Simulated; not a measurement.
# Hf4Tb2Ge2Ni, r2SCAN: a self-consistent calculation at fixed positions

Program: an electronic-structure code (development build), plane waves with its own PAW datasets. The cell is a known structure type with other elements put in, then strained and with its atoms displaced. It was generated, and needn't be a real material.

## Input

Lengths are in Å, energies in eV and positions fractional. Keys for the starting density, mixing and convergence are left out.

```yaml
crystal:
  lattice:
    - [0.029774, 4.369794, -0.026271]
    - [4.448003, 0.029774, -0.041713]
    - [2.336466, 2.261239, -10.217556]
  atoms:
    - { symbol: Hf, position: [0.090239, 0.59632, 0.822308] }
    - { symbol: Hf, position: [0.558827, 0.15291, 0.859033] }
    - { symbol: Hf, position: [0.932353, 0.461606, 0.133835] }
    - { symbol: Hf, position: [0.435332, 0.98399, 0.135421] }
    - { symbol: Tb, position: [0.22477, 0.249938, 0.601972] }
    - { symbol: Tb, position: [0.805264, 0.829882, 0.363223] }
    - { symbol: Ge, position: [0.376158, 0.366957, 0.320854] }
    - { symbol: Ge, position: [0.637107, 0.63391, 0.686056] }
    - { symbol: Ni, position: [0.993509, 0.983254, 0.997158] }
kpoints:
  mp_grid: { grid: [4, 4, 2], shift: [0.0, 0.0, 0.5] }
magnetization:
  spin_polarized: false
scf:
  occupations: { method: fermi_dirac, width: 0.0146 }
  lower_state_search: standard
hamiltonian:
  pseudopotentials: { kind: paw }
  xc: r2scan
basis:
  ecutwfc: 500
```

## Result

- Free energy: -97287.4965 eV per cell, -10809.7218 eV per atom (its zero depends on the PAW datasets)
- Energy extrapolated to zero smearing: -97287.4908 eV per cell
- Valence electrons: 188
- k-points at the start of the run: 16
- Spin: not polarised

Electrons near each atom are the smooth valence density's integral over a sphere (radii in Å: Hf 1.40, Tb 1.40, Ge 1.40, Ni 1.38). The spheres may overlap, only waves up to 11 Å⁻¹ are summed, and the values aren't ionic charges.

| Atom | Electrons |
|---|---|
| Hf 1 | 24.15 |
| Hf 2 | 24.20 |
| Hf 3 | 24.05 |
| Hf 4 | 24.13 |
| Tb 5 | 16.82 |
| Tb 6 | 16.84 |
| Ge 7 | 13.18 |
| Ge 8 | 13.43 |
| Ni 9 | 18.10 |

Long-wave Fourier components of the smooth valence density, as its integral over the cell times exp(-iG·r), in electrons:

| h k l | d, Å | Re | Im |
|---|---|---|---|
| 0 0 1 | 10.182 | 40.1 | 2.07 |
| 0 0 2 | 5.091 | -21.2 | -3.04 |
| 0 1 1 | 4.362 | 20.7 | -14.3 |
| 0 1 0 | 4.328 | 2.33 | -8.29 |
| 1 0 1 | 4.282 | 20.5 | 2.87 |
| 1 0 0 | 4.262 | 5.05 | -2.73 |
| 0 1 2 | 3.752 | 22.9 | -3.63 |
| 1 0 2 | 3.694 | 6.99 | -3.52 |
| 0 1 -1 | 3.688 | 14.3 | 8.91 |
| 1 0 -1 | 3.654 | 4.91 | 3.73 |
| 0 0 3 | 3.394 | -16.3 | -11.9 |
| 1 1 1 | 3.138 | -13.1 | 13.5 |
| 1 -1 0 | 3.096 | -9.55 | -17.1 |
| 0 1 3 | 3.032 | 38.2 | 17.3 |

This state isn't known to be the ground state.
